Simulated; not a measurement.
# PtCdN6C6, a composed functional: a self-consistent calculation at fixed positions

Program: an electronic-structure code (development build), plane waves with its own PAW datasets. The cell is strained, with displaced atoms. It was generated, and needn't be a real material.

## Input

Lengths are in Å, energies in eV and positions fractional. Keys for the starting density, mixing and convergence are left out.

```yaml
crystal:
  lattice:
    - [-0.06033691, 5.63372513, 5.414179]
    - [5.34642393, 0.0223627, 5.33147939]
    - [5.35932402, 5.56392561, 0.00946261]
  atoms:
    - { symbol: Pt, position: [0.00384594, 0.00709299, 0.99824415] }
    - { symbol: Cd, position: [0.50073233, 0.50339397, 0.4924997] }
    - { symbol: "N", position: [0.7119559, 0.70594434, 0.29035732] }
    - { symbol: "N", position: [0.28030173, 0.28177315, 0.72036525] }
    - { symbol: "N", position: [0.29654135, 0.71974308, 0.70520702] }
    - { symbol: "N", position: [0.72204232, 0.28685374, 0.2798703] }
    - { symbol: "N", position: [0.71035863, 0.28209887, 0.71161792] }
    - { symbol: "N", position: [0.29322488, 0.7076972, 0.28292548] }
    - { symbol: C, position: [0.81888771, 0.81047539, 0.18778363] }
    - { symbol: C, position: [0.18500099, 0.1899175, 0.81312125] }
    - { symbol: C, position: [0.18415895, 0.8177318, 0.81100159] }
    - { symbol: C, position: [0.81269995, 0.18008015, 0.191249] }
    - { symbol: C, position: [0.81028748, 0.18616343, 0.81710835] }
    - { symbol: C, position: [0.19171728, 0.81459014, 0.18279069] }
kpoints:
  mp_grid: { grid: [3, 3, 3], shift: [0.5, 0.5, 0.0] }
magnetization:
  spin_polarized: false
scf:
  occupations: { method: fermi_dirac }
  lower_state_search: "off"
hamiltonian:
  pseudopotentials: { kind: paw }
  xc: { exchange: r2scan, correlation: pbesol }
basis:
  ecutwfc: 500
```

## Result

- Free energy: -24650.7331 eV per cell, -1760.7666 eV per atom (its zero depends on the PAW datasets)
- Energy extrapolated to zero smearing: -24650.7331 eV per cell
- Valence electrons: 92
- k-points at the start of the run: 14
- Spin: not polarised

Electrons near each atom are the smooth valence density's integral over a sphere (radii in Å: Pt 1.40, Cd 1.40, N 1.02, C 1.06). The spheres may overlap, only waves up to 11 Å⁻¹ are summed, and the values aren't ionic charges.

| Atom | Electrons |
|---|---|
| Pt 1 | 17.74 |
| Cd 2 | 18.63 |
| N 3 | 5.42 |
| N 4 | 5.77 |
| N 5 | 5.49 |
| N 6 | 5.63 |
| N 7 | 5.35 |
| N 8 | 5.42 |
| C 9 | 4.76 |
| C 10 | 5.42 |
| C 11 | 4.92 |
| C 12 | 5.17 |
| C 13 | 4.66 |
| C 14 | 4.76 |

Long-wave Fourier components of the smooth valence density, as its integral over the cell times exp(-iG·r), in electrons:

| h k l | d, Å | Re | Im |
|---|---|---|---|
| 1 0 0 | 6.368 | -0.64 | -0.23 |
| 1 1 1 | 6.273 | -0.53 | -1.42 |
| 0 0 1 | 6.262 | -0.40 | -0.73 |
| 0 1 0 | 6.239 | -0.33 | -0.46 |
| 1 0 1 | 5.587 | 51.3 | 0.24 |
| 0 1 1 | 5.383 | 50.6 | 0.18 |
| 1 1 0 | 5.367 | 50.5 | -2.40 |
| 2 1 1 | 3.903 | 20.0 | -1.85 |
| 1 -1 0 | 3.893 | 20.1 | 0.94 |
| 1 1 2 | 3.860 | 19.8 | -0.18 |
| 0 1 -1 | 3.838 | 19.7 | -2.86 |
| 1 0 -1 | 3.826 | 19.6 | -1.21 |
| 1 2 1 | 3.775 | 19.4 | -0.90 |
| 2 0 1 | 3.373 | -1.12 | -0.94 |

This state isn't known to be the ground state.
